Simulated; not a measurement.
# S6P2Ag2, LDA: a self-consistent calculation at fixed positions

Program: an electronic-structure code (development build), plane waves with its own PAW datasets. The cell is strained, with displaced atoms. It was generated, and needn't be a real material.

## Input

Lengths are in Å, energies in eV and positions fractional. Keys for the starting density, mixing and convergence are left out.

```yaml
crystal:
  lattice:
    - [5.546755, 3.415606, -0.015876]
    - [5.559859, -3.436597, -0.028721]
    - [1.583275, -3.438929, -5.433092]
  atoms:
    - { symbol: S, position: [0.177516, 0.1432, 0.038806] }
    - { symbol: S, position: [0.812984, 0.865241, 0.94839] }
    - { symbol: P, position: [0.356179, 0.930479, 0.412749] }
    - { symbol: P, position: [0.662779, 0.049629, 0.599773] }
    - { symbol: S, position: [0.282871, 0.219876, 0.506085] }
    - { symbol: S, position: [0.721913, 0.785373, 0.489037] }
    - { symbol: S, position: [0.289178, 0.655059, 0.634707] }
    - { symbol: S, position: [0.713482, 0.352952, 0.361082] }
    - { symbol: Ag, position: [0.270432, 0.734782, 0.997243] }
    - { symbol: Ag, position: [0.730208, 0.275218, 0.994226] }
kpoints:
  mp_grid: { grid: [4, 4, 4], shift: [0.5, 0.5, 0.5] }
magnetization:
  spin_polarized: false
scf:
  occupations: { method: fermi_dirac }
  lower_state_search: "off"
hamiltonian:
  pseudopotentials: { kind: paw }
  xc: lda
basis:
  ecutwfc: 420
```

## Result

- Free energy: -21586.5138 eV per cell, -2158.6514 eV per atom (its zero depends on the PAW datasets)
- Energy extrapolated to zero smearing: -21586.5135 eV per cell
- Valence electrons: 84
- k-points at the start of the run: 32
- Spin: not polarised

Electrons near each atom are the smooth valence density's integral over a sphere (radii in Å: S 1.32, P 1.39, Ag 1.40). The spheres may overlap, only waves up to 11 Å⁻¹ are summed, and the values aren't ionic charges.

| Atom | Electrons |
|---|---|
| S 1 | 5.37 |
| S 2 | 5.52 |
| P 3 | 5.61 |
| P 4 | 5.70 |
| S 5 | 5.48 |
| S 6 | 5.57 |
| S 7 | 5.47 |
| S 8 | 5.38 |
| Ag 9 | 17.95 |
| Ag 10 | 17.96 |

Long-wave Fourier components of the smooth valence density, as the integral over the cell of the density times exp(-iG·r), in electrons:

| h k l | d, Å | Re | Im |
|---|---|---|---|
| 0 1 1 | 5.460 | -7.79 | 0.04 |
| 1 0 0 | 5.432 | -8.30 | 0.39 |
| 0 0 1 | 5.420 | 21.0 | 1.25 |
| 1 1 0 | 5.327 | 26.8 | -1.14 |
| 1 0 -1 | 4.795 | 4.04 | 0.00 |
| 0 1 0 | 4.792 | 4.19 | 0.40 |
| 1 1 1 | 4.486 | 24.4 | -0.38 |
| 1 -1 -1 | 3.426 | -15.8 | -0.22 |
| 1 1 -1 | 3.354 | 33.0 | -1.62 |
| 0 1 2 | 3.304 | 3.82 | 0.01 |
| 1 0 1 | 3.290 | 3.97 | -0.04 |
| 1 2 1 | 3.260 | -9.78 | -0.12 |
| 2 1 0 | 3.249 | -9.86 | -0.03 |
| 1 -1 -2 | 2.901 | -20.5 | 0.43 |

This state isn't known to be the ground state.
